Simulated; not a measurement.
# Hg2In4Se8, r2SCAN: a self-consistent calculation at fixed positions

Program: an electronic-structure code (development build), plane waves with its own PAW datasets. The cell is a known structure type with other elements put in, at an estimated volume. It was generated, and needn't be a real material.

## Input

Lengths are in Å, energies in eV and positions fractional. Keys for the starting density, mixing and convergence are left out.

```yaml
crystal:
  lattice:
    - [0.0, 5.653768, 5.653768]
    - [5.653768, 0.0, 5.653768]
    - [5.653768, 5.653768, 0.0]
  atoms:
    - { symbol: Hg, position: [0.0, 0.0, 0.0] }
    - { symbol: Hg, position: [0.25, 0.25, 0.25] }
    - { symbol: In, position: [0.625, 0.625, 0.625] }
    - { symbol: In, position: [0.125, 0.625, 0.625] }
    - { symbol: In, position: [0.625, 0.625, 0.125] }
    - { symbol: In, position: [0.625, 0.125, 0.625] }
    - { symbol: Se, position: [0.388, 0.388, 0.388] }
    - { symbol: Se, position: [0.414, 0.862, 0.862] }
    - { symbol: Se, position: [0.388, 0.388, 0.836] }
    - { symbol: Se, position: [0.862, 0.414, 0.862] }
    - { symbol: Se, position: [0.836, 0.388, 0.388] }
    - { symbol: Se, position: [0.862, 0.862, 0.862] }
    - { symbol: Se, position: [0.388, 0.836, 0.388] }
    - { symbol: Se, position: [0.862, 0.862, 0.414] }
kpoints:
  mp_grid: { grid: [3, 3, 3], shift: [0.0, 0.0, 0.0] }
magnetization:
  spin_polarized: false
scf:
  occupations: { method: gaussian, width: 0.1796 }
  lower_state_search: "off"
hamiltonian:
  pseudopotentials: { kind: paw }
  xc: r2scan
basis:
  ecutwfc: 500
```

## Result

- Free energy: -93935.4904 eV per cell, -6709.6779 eV per atom (its zero depends on the PAW datasets)
- Energy extrapolated to zero smearing: -93935.4829 eV per cell
- Valence electrons: 220
- k-points at the start of the run: 4
- Spin: not polarised

Electrons near each atom are the smooth valence density's integral over a sphere (radii in Å: Hg 1.40, In 1.40, Se 1.40). The spheres may overlap, only waves up to 11 Å⁻¹ are summed, and the values aren't ionic charges.

| Atom | Electrons |
|---|---|
| Hg 1 | 18.54 |
| Hg 2 | 18.54 |
| In 3 | 11.46 |
| In 4 | 11.46 |
| In 5 | 11.46 |
| In 6 | 11.46 |
| Se 7 | 15.10 |
| Se 8 | 15.10 |
| Se 9 | 15.10 |
| Se 10 | 15.10 |
| Se 11 | 15.10 |
| Se 12 | 15.10 |
| Se 13 | 15.10 |
| Se 14 | 15.10 |

Long-wave Fourier components of the smooth valence density, as the integral over the cell of the density times exp(-iG·r), in electrons:

| h k l | d, Å | Re | Im |
|---|---|---|---|
| 0 0 1 | 6.528 | -8.10 | 8.10 |
| 0 1 0 | 6.528 | -8.10 | 8.10 |
| 1 0 0 | 6.528 | -8.10 | 8.10 |
| 1 1 1 | 6.528 | -8.10 | -8.10 |
| 0 1 -1 | 3.998 | 32.8 | 0.00 |
| 1 0 -1 | 3.998 | 32.8 | 0.00 |
| 1 1 2 | 3.998 | 32.8 | 0.00 |
| 1 2 1 | 3.998 | 32.8 | 0.00 |
| 1 -1 0 | 3.998 | 32.8 | 0.00 |
| 2 1 1 | 3.998 | 32.8 | 0.00 |
| 0 1 2 | 3.409 | 22.6 | 22.6 |
| 0 2 1 | 3.409 | 22.6 | 22.6 |
| 1 0 2 | 3.409 | 22.6 | 22.6 |
| 1 1 -1 | 3.409 | 22.6 | -22.6 |

This state isn't known to be the ground state.
